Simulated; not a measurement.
# O6Ti2Hg2, PBE +U: a self-consistent calculation at fixed positions

Program: an electronic-structure code (development build), plane waves with its own PAW datasets. The cell matches entry 1528887 of the Crystallography Open Database, at 1.019 times its volume per atom.

## Input

Lengths are in Å, energies in eV and positions fractional. Keys for the starting density, mixing and convergence are left out.

```yaml
crystal:
  lattice:
    - [2.7057635, 1.56216952, 4.56285475]
    - [-2.7057635, 1.56216952, 4.56285475]
    - [0.0, -3.1243491, 4.56285475]
  atoms:
    - { symbol: O, position: [0.665, 0.835, 0.25] }
    - { symbol: O, position: [0.25, 0.665, 0.835] }
    - { symbol: O, position: [0.835, 0.25, 0.665] }
    - { symbol: O, position: [0.75, 0.335, 0.165] }
    - { symbol: O, position: [0.335, 0.165, 0.75] }
    - { symbol: O, position: [0.165, 0.75, 0.335] }
    - { symbol: Ti, position: [0.0, 0.0, 0.0] }
    - { symbol: Ti, position: [0.5, 0.5, 0.5] }
    - { symbol: Hg, position: [0.25, 0.25, 0.25] }
    - { symbol: Hg, position: [0.75, 0.75, 0.75] }
kpoints:
  mp_grid: { grid: [4, 4, 4], shift: [0.5, 0.5, 0.5] }
magnetization:
  spin_polarized: true
scf:
  occupations: { method: fermi_dirac }
hamiltonian:
  pseudopotentials: { kind: paw }
  xc: pbe
  hubbard:
    projectors: all-electron-ortho-atomic
    sites: [{ species: Ti, l: d, u: 3.93, j: 0.74 }]
basis:
  ecutwfc: 420
```

## Result

- Free energy: -36028.9803 eV per cell, -3602.8980 eV per atom (its zero depends on the PAW datasets)
- Energy extrapolated to zero smearing: -36028.9802 eV per cell
- Valence electrons: 100
- k-points at the start of the run: 10
- Spin: collinear, with every site's spin moment under 0.01 μB

Electrons near each atom are the smooth valence density's integral over a sphere (radii in Å: O 0.95, Ti 1.40, Hg 1.40). The spheres may overlap, only waves up to 11 Å⁻¹ are summed, and the values aren't ionic charges.

| Atom | Electrons |
|---|---|
| O 1 | 5.70 |
| O 2 | 5.70 |
| O 3 | 5.70 |
| O 4 | 5.70 |
| O 5 | 5.70 |
| O 6 | 5.70 |
| Ti 7 | 11.62 |
| Ti 8 | 11.62 |
| Hg 9 | 18.50 |
| Hg 10 | 18.50 |

Long-wave Fourier components of the smooth valence density, as its integral over the cell times exp(-iG·r), in electrons:

| h k l | d, Å | Re | Im |
|---|---|---|---|
| 1 0 1 | 3.867 | -5.45 | 0.00 |
| 0 1 1 | 3.867 | -5.45 | 0.00 |
| 1 1 0 | 3.867 | -5.45 | 0.00 |
| 1 1 2 | 2.764 | 30.3 | 0.00 |
| 2 1 1 | 2.764 | 30.3 | 0.00 |
| 1 2 1 | 2.764 | 30.3 | 0.00 |
| 0 1 -1 | 2.706 | 25.5 | 0.00 |
| 1 0 -1 | 2.706 | 25.5 | 0.00 |
| 1 -1 0 | 2.706 | 25.5 | 0.00 |
| 1 0 2 | 2.327 | 13.8 | 0.00 |
| 0 1 2 | 2.327 | -13.8 | 0.00 |
| 2 0 1 | 2.327 | -13.8 | 0.00 |
| 2 1 0 | 2.327 | 13.8 | 0.00 |
| 0 2 1 | 2.327 | 13.8 | 0.00 |

This state isn't known to be the ground state.
